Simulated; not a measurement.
# Ba2FeVO6, PBE: a self-consistent calculation at fixed positions

Program: an electronic-structure code (development build), plane waves with its own PAW datasets. The cell is a known structure type with other elements put in, then strained and with its atoms displaced. It was generated, and needn't be a real material.

## Input

Lengths are in Å, energies in eV and positions fractional. Keys for the starting density, mixing and convergence are left out.

```yaml
crystal:
  lattice:
    - [0.161663, 3.992226, 4.050023]
    - [4.405453, 0.040578, 4.171108]
    - [4.281532, 3.98939, 0.164499]
  atoms:
    - { symbol: Ba, position: [0.24609, 0.25196, 0.254483] }
    - { symbol: Ba, position: [0.743704, 0.743752, 0.746326] }
    - { symbol: Fe, position: [0.511627, 0.489431, 0.501255] }
    - { symbol: V, position: [0.000504, 0.010181, 0.991198] }
    - { symbol: O, position: [0.771425, 0.254213, 0.229558] }
    - { symbol: O, position: [0.251452, 0.755257, 0.235723] }
    - { symbol: O, position: [0.262594, 0.751024, 0.73372] }
    - { symbol: O, position: [0.754088, 0.252308, 0.751591] }
    - { symbol: O, position: [0.227392, 0.244765, 0.760101] }
    - { symbol: O, position: [0.751451, 0.765138, 0.237235] }
kpoints:
  mp_grid: { grid: [4, 4, 4], shift: [0.0, 0.0, 0.0] }
magnetization:
  spin_polarized: false
scf:
  occupations: { method: fermi_dirac }
  lower_state_search: "off"
hamiltonian:
  pseudopotentials: { kind: paw }
  xc: pbe
total_charge: -1
basis:
  ecutwfc: 420
```

## Result

- Free energy: -22692.7538 eV per cell, -2269.2754 eV per atom (its zero depends on the PAW datasets)
- Energy extrapolated to zero smearing: -22692.6867 eV per cell
- Valence electrons: 86
- k-points at the start of the run: 36
- Spin: not polarised

Electrons near each atom are the smooth valence density's integral over a sphere (radii in Å: Ba 1.40, Fe 1.40, V 1.40, O 0.95). The spheres may overlap, only waves up to 11 Å⁻¹ are summed, and the values aren't ionic charges.

| Atom | Electrons |
|---|---|
| Ba 1 | 7.45 |
| Ba 2 | 7.45 |
| Fe 3 | 15.81 |
| V 4 | 13.00 |
| O 5 | 5.63 |
| O 6 | 5.64 |
| O 7 | 5.61 |
| O 8 | 5.68 |
| O 9 | 5.67 |
| O 10 | 5.63 |

Long-wave Fourier components of the smooth valence density, as its integral over the cell times exp(-iG·r), in electrons:

| h k l | d, Å | Re | Im |
|---|---|---|---|
| 1 1 1 | 4.848 | -1.47 | 0.16 |
| 0 1 0 | 4.784 | -2.85 | -1.54 |
| 1 0 0 | 4.609 | -2.08 | 0.96 |
| 0 0 1 | 4.602 | -2.10 | 0.69 |
| 0 1 1 | 4.255 | 22.5 | -0.56 |
| 1 1 0 | 4.021 | 22.5 | -3.30 |
| 1 0 1 | 3.970 | 22.4 | -0.22 |
| 1 2 1 | 3.028 | 17.5 | 0.23 |
| 1 1 2 | 2.915 | 16.8 | -0.48 |
| 1 -1 0 | 2.890 | 16.4 | 0.65 |
| 2 1 1 | 2.840 | 16.4 | -2.42 |
| 1 0 -1 | 2.827 | 16.4 | -0.04 |
| 0 1 -1 | 2.811 | 16.1 | -0.27 |
| 1 2 2 | 2.595 | -2.23 | -0.61 |

This state isn't known to be the ground state.
